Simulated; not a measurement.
# Rb3Cl6Sc, r2SCAN: a self-consistent calculation at fixed positions

Program: an electronic-structure code (development build), plane waves with its own PAW datasets. The cell is a known structure type with other elements put in, then strained and with its atoms displaced. It was generated, and needn't be a real material.

## Input

Lengths are in Å, energies in eV and positions fractional. Keys for the starting density, mixing and convergence are left out.

```yaml
crystal:
  lattice:
    - [0.056803, 5.478533, 5.417844]
    - [5.67109, -0.160184, 5.63483]
    - [5.47065, 5.495079, 0.040256]
  atoms:
    - { symbol: Rb, position: [0.263788, 0.242201, 0.262658] }
    - { symbol: Rb, position: [0.744375, 0.721197, 0.774326] }
    - { symbol: Rb, position: [0.47853, 0.506052, 0.497258] }
    - { symbol: Cl, position: [0.225247, 0.789806, 0.756924] }
    - { symbol: Cl, position: [0.76204, 0.248488, 0.749816] }
    - { symbol: Cl, position: [0.770747, 0.23653, 0.224264] }
    - { symbol: Cl, position: [0.24624, 0.757975, 0.251255] }
    - { symbol: Cl, position: [0.755677, 0.755929, 0.24329] }
    - { symbol: Cl, position: [0.226852, 0.229884, 0.78205] }
    - { symbol: Sc, position: [0.029389, 0.00484, 0.977094] }
kpoints:
  mp_grid: { grid: [3, 3, 3], shift: [0.5, 0.0, 0.5] }
magnetization:
  spin_polarized: false
scf:
  occupations: { method: fermi_dirac }
  lower_state_search: "off"
hamiltonian:
  pseudopotentials: { kind: paw }
  xc: r2scan
basis:
  ecutwfc: 500
```

## Result

- Free energy: -18497.8239 eV per cell, -1849.7824 eV per atom (its zero depends on the PAW datasets)
- Energy extrapolated to zero smearing: -18497.8239 eV per cell
- Valence electrons: 80
- k-points at the start of the run: 14
- Spin: not polarised

Electrons near each atom are the smooth valence density's integral over a sphere (radii in Å: Rb 1.40, Cl 1.28, Sc 1.40). The spheres may overlap, only waves up to 11 Å⁻¹ are summed, and the values aren't ionic charges.

| Atom | Electrons |
|---|---|
| Rb 1 | 7.42 |
| Rb 2 | 7.42 |
| Rb 3 | 7.58 |
| Cl 4 | 6.25 |
| Cl 5 | 6.21 |
| Cl 6 | 6.22 |
| Cl 7 | 6.24 |
| Cl 8 | 6.21 |
| Cl 9 | 6.28 |
| Sc 10 | 9.33 |

Long-wave Fourier components of the smooth valence density, as its integral over the cell times exp(-iG·r), in electrons:

| h k l | d, Å | Re | Im |
|---|---|---|---|
| 0 1 0 | 6.618 | 4.40 | -0.22 |
| 1 1 1 | 6.369 | 5.58 | -1.44 |
| 0 0 1 | 6.306 | 4.99 | 0.93 |
| 1 0 0 | 6.280 | 4.38 | -2.34 |
| 1 0 1 | 5.564 | 13.8 | 3.50 |
| 0 1 1 | 5.537 | 14.2 | 0.45 |
| 1 1 0 | 5.500 | 13.9 | -4.93 |
| 1 2 1 | 3.995 | 14.7 | 0.19 |
| 1 -1 0 | 3.974 | 14.6 | -2.48 |
| 0 1 -1 | 3.973 | 14.0 | -1.47 |
| 1 1 2 | 3.877 | 14.2 | -0.77 |
| 2 1 1 | 3.852 | 13.7 | -1.07 |
| 1 0 -1 | 3.815 | 14.1 | -1.80 |
| 1 -1 1 | 3.417 | 4.42 | -0.86 |

This state isn't known to be the ground state.
